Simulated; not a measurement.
# GeMnPd2, PBE: a self-consistent calculation at fixed positions

Program: an electronic-structure code (development build), plane waves with its own PAW datasets. The cell is a known structure type with other elements put in, at an estimated volume. It was generated, and needn't be a real material.

## Input

Lengths are in Å, energies in eV and positions fractional. Keys for the starting density, mixing and convergence are left out.

```yaml
crystal:
  lattice:
    - [0.0, 3.008319, 3.008319]
    - [3.008319, 0.0, 3.008319]
    - [3.008319, 3.008319, 0.0]
  atoms:
    - { symbol: Ge, position: [0.5, 0.5, 0.5] }
    - { symbol: Mn, position: [0.0, 0.0, 0.0] }
    - { symbol: Pd, position: [0.25, 0.25, 0.25] }
    - { symbol: Pd, position: [0.75, 0.75, 0.75] }
kpoints:
  mp_grid: { grid: [5, 5, 5], shift: [0.0, 0.0, 0.0] }
magnetization:
  spin_polarized: false
scf:
  occupations: { method: fermi_dirac }
  lower_state_search: "off"
hamiltonian:
  pseudopotentials: { kind: paw }
  xc: pbe
basis:
  ecutwfc: 420
```

## Result

- Free energy: -22138.9762 eV per cell, -5534.7441 eV per atom (its zero depends on the PAW datasets)
- Energy extrapolated to zero smearing: -22138.8435 eV per cell
- Valence electrons: 65
- k-points at the start of the run: 10
- Spin: not polarised

Electrons near each atom are the smooth valence density's integral over a sphere (radii in Å: Ge 1.40, Mn 1.40, Pd 1.40). The spheres may overlap, only waves up to 11 Å⁻¹ are summed, and the values aren't ionic charges.

| Atom | Electrons |
|---|---|
| Ge 1 | 13.21 |
| Mn 2 | 14.61 |
| Pd 3 | 17.64 |
| Pd 4 | 17.64 |

Long-wave Fourier components of the smooth valence density, as the integral over the cell of the density times exp(-iG·r), in electrons:

| h k l | d, Å | Re | Im |
|---|---|---|---|
| 1 1 1 | 3.474 | 0.90 | 0.00 |
| 0 0 1 | 3.474 | 0.90 | 0.00 |
| 0 1 0 | 3.474 | 0.90 | 0.00 |
| 1 0 0 | 3.474 | 0.90 | 0.00 |
| 0 1 1 | 3.008 | -3.27 | 0.00 |
| 1 0 1 | 3.008 | -3.27 | 0.00 |
| 1 1 0 | 3.008 | -3.27 | 0.00 |
| 1 1 2 | 2.127 | 31.7 | 0.00 |
| 1 -1 0 | 2.127 | 31.7 | 0.00 |
| 0 1 -1 | 2.127 | 31.7 | 0.00 |
| 1 0 -1 | 2.127 | 31.7 | 0.00 |
| 1 2 1 | 2.127 | 31.7 | 0.00 |
| 2 1 1 | 2.127 | 31.7 | 0.00 |
| 1 -1 1 | 1.814 | 0.04 | 0.00 |

This state isn't known to be the ground state. Spin polarisation was switched off, and a magnetic state may lie much lower.
